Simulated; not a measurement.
# NiMn3Sn, a composed functional: a self-consistent calculation at fixed positions

Program: an electronic-structure code (development build), plane waves with its own PAW datasets. The cell is a known structure type with other elements put in, at an estimated volume. It was generated, and needn't be a real material.

## Input

Lengths are in Å, energies in eV and positions fractional. Keys for the starting density, mixing and convergence are left out.

```yaml
crystal:
  lattice:
    - [4.242806, 0.0, 0.0]
    - [0.0, 4.242806, 0.0]
    - [0.0, 0.0, 4.242806]
  atoms:
    - { symbol: Ni, position: [0.0, 0.0, 0.0] }
    - { symbol: Mn, position: [0.0, 0.5, 0.5] }
    - { symbol: Mn, position: [0.5, 0.0, 0.5] }
    - { symbol: Mn, position: [0.5, 0.5, 0.0] }
    - { symbol: Sn, position: [0.5, 0.5, 0.5] }
kpoints:
  mp_grid: { grid: [4, 4, 4], shift: [0.5, 0.5, 0.5] }
magnetization:
  spin_polarized: false
scf:
  occupations: { method: fermi_dirac }
  lower_state_search: "off"
hamiltonian:
  pseudopotentials: { kind: paw }
  xc: { exchange: b88, correlation: lyp }
basis:
  ecutwfc: 420
```

## Result

- Free energy: -23593.5052 eV per cell, -4718.7010 eV per atom (its zero depends on the PAW datasets)
- Energy extrapolated to zero smearing: -23593.3122 eV per cell
- Valence electrons: 77
- k-points at the start of the run: 4
- Spin: not polarised

Electrons near each atom are the smooth valence density's integral over a sphere (radii in Å: Ni 1.38, Mn 1.40, Sn 1.40). The spheres may overlap, only waves up to 11 Å⁻¹ are summed, and the values aren't ionic charges.

| Atom | Electrons |
|---|---|
| Ni 1 | 17.13 |
| Mn 2 | 15.03 |
| Mn 3 | 15.03 |
| Mn 4 | 15.03 |
| Sn 5 | 14.28 |

Long-wave Fourier components of the smooth valence density, as its integral over the cell times exp(-iG·r), in electrons:

| h k l | d, Å | Re | Im |
|---|---|---|---|
| 0 0 1 | 4.243 | -7.26 | 0.00 |
| 0 1 0 | 4.243 | -7.26 | 0.00 |
| 1 0 0 | 4.243 | -7.26 | 0.00 |
| 0 1 1 | 3.000 | 11.4 | 0.00 |
| 0 1 -1 | 3.000 | 11.4 | 0.00 |
| 1 0 1 | 3.000 | 11.4 | 0.00 |
| 1 0 -1 | 3.000 | 11.4 | 0.00 |
| 1 1 0 | 3.000 | 11.4 | 0.00 |
| 1 -1 0 | 3.000 | 11.4 | 0.00 |
| 1 1 1 | 2.450 | 32.5 | 0.00 |
| 1 1 -1 | 2.450 | 32.5 | 0.00 |
| 1 -1 1 | 2.450 | 32.5 | 0.00 |
| 1 -1 -1 | 2.450 | 32.5 | 0.00 |
| 0 0 2 | 2.121 | 40.5 | 0.00 |

This state isn't known to be the ground state.
